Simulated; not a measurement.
# BrI2NLi6, PBE: a self-consistent calculation at fixed positions

Program: an electronic-structure code (development build), plane waves with its own PAW datasets. The cell is strained, with displaced atoms. It was generated, and needn't be a real material.

## Input

Lengths are in Å, energies in eV and positions fractional. Keys for the starting density, mixing and convergence are left out.

```yaml
crystal:
  lattice:
    - [0.002429, 4.615406, 4.626717]
    - [4.607197, 0.001469, 4.627676]
    - [4.606035, 4.615204, 0.002631]
  atoms:
    - { symbol: Br, position: [0.988016, 0.003108, 0.999693] }
    - { symbol: I, position: [0.763802, 0.741461, 0.744844] }
    - { symbol: I, position: [0.248337, 0.251993, 0.245473] }
    - { symbol: "N", position: [0.486726, 0.497125, 0.515227] }
    - { symbol: Li, position: [0.671777, 0.320269, 0.682986] }
    - { symbol: Li, position: [0.690003, 0.311943, 0.314903] }
    - { symbol: Li, position: [0.313937, 0.684413, 0.321231] }
    - { symbol: Li, position: [0.321072, 0.687644, 0.673899] }
    - { symbol: Li, position: [0.690953, 0.670294, 0.318804] }
    - { symbol: Li, position: [0.313096, 0.319848, 0.688514] }
kpoints:
  mp_grid: { grid: [4, 4, 4], shift: [0.5, 0.0, 0.5] }
magnetization:
  spin_polarized: false
scf:
  occupations: { method: fermi_dirac, width: 0.0176 }
  lower_state_search: "off"
hamiltonian:
  pseudopotentials: { kind: paw }
  xc: pbe
total_charge: 1
basis:
  ecutwfc: 420
```

## Result

- Free energy: -19431.7323 eV per cell, -1943.1732 eV per atom (its zero depends on the PAW datasets)
- Energy extrapolated to zero smearing: -19431.7216 eV per cell
- Valence electrons: 63
- k-points at the start of the run: 32
- Spin: not polarised

Electrons near each atom are the smooth valence density's integral over a sphere (radii in Å: Br 1.40, I 1.40, N 1.02, Li 1.40). The spheres may overlap, only waves up to 11 Å⁻¹ are summed, and the values aren't ionic charges.

| Atom | Electrons |
|---|---|
| Br 1 | 6.01 |
| I 2 | 15.00 |
| I 3 | 15.00 |
| N 4 | 5.11 |
| Li 5 | 3.67 |
| Li 6 | 3.19 |
| Li 7 | 3.42 |
| Li 8 | 3.72 |
| Li 9 | 3.28 |
| Li 10 | 3.67 |

Long-wave Fourier components of the smooth valence density, as its integral over the cell times exp(-iG·r), in electrons:

| h k l | d, Å | Re | Im |
|---|---|---|---|
| 1 1 1 | 5.332 | -5.90 | 0.26 |
| 0 1 0 | 5.330 | -6.31 | -0.26 |
| 1 0 0 | 5.328 | -3.78 | -0.06 |
| 0 0 1 | 5.328 | -5.40 | 0.49 |
| 1 1 0 | 4.626 | -11.2 | 1.16 |
| 1 0 1 | 4.615 | -11.0 | 0.27 |
| 0 1 1 | 4.605 | -11.2 | -2.03 |
| 2 1 1 | 3.268 | 27.8 | 0.03 |
| 0 1 -1 | 3.266 | 27.9 | -0.08 |
| 1 2 1 | 3.265 | 27.9 | 0.88 |
| 1 0 -1 | 3.263 | 27.5 | -0.14 |
| 1 1 2 | 3.260 | 27.9 | 0.56 |
| 1 -1 0 | 3.259 | 27.5 | -0.90 |
| 2 2 1 | 2.789 | -0.08 | -0.08 |

This state isn't known to be the ground state.
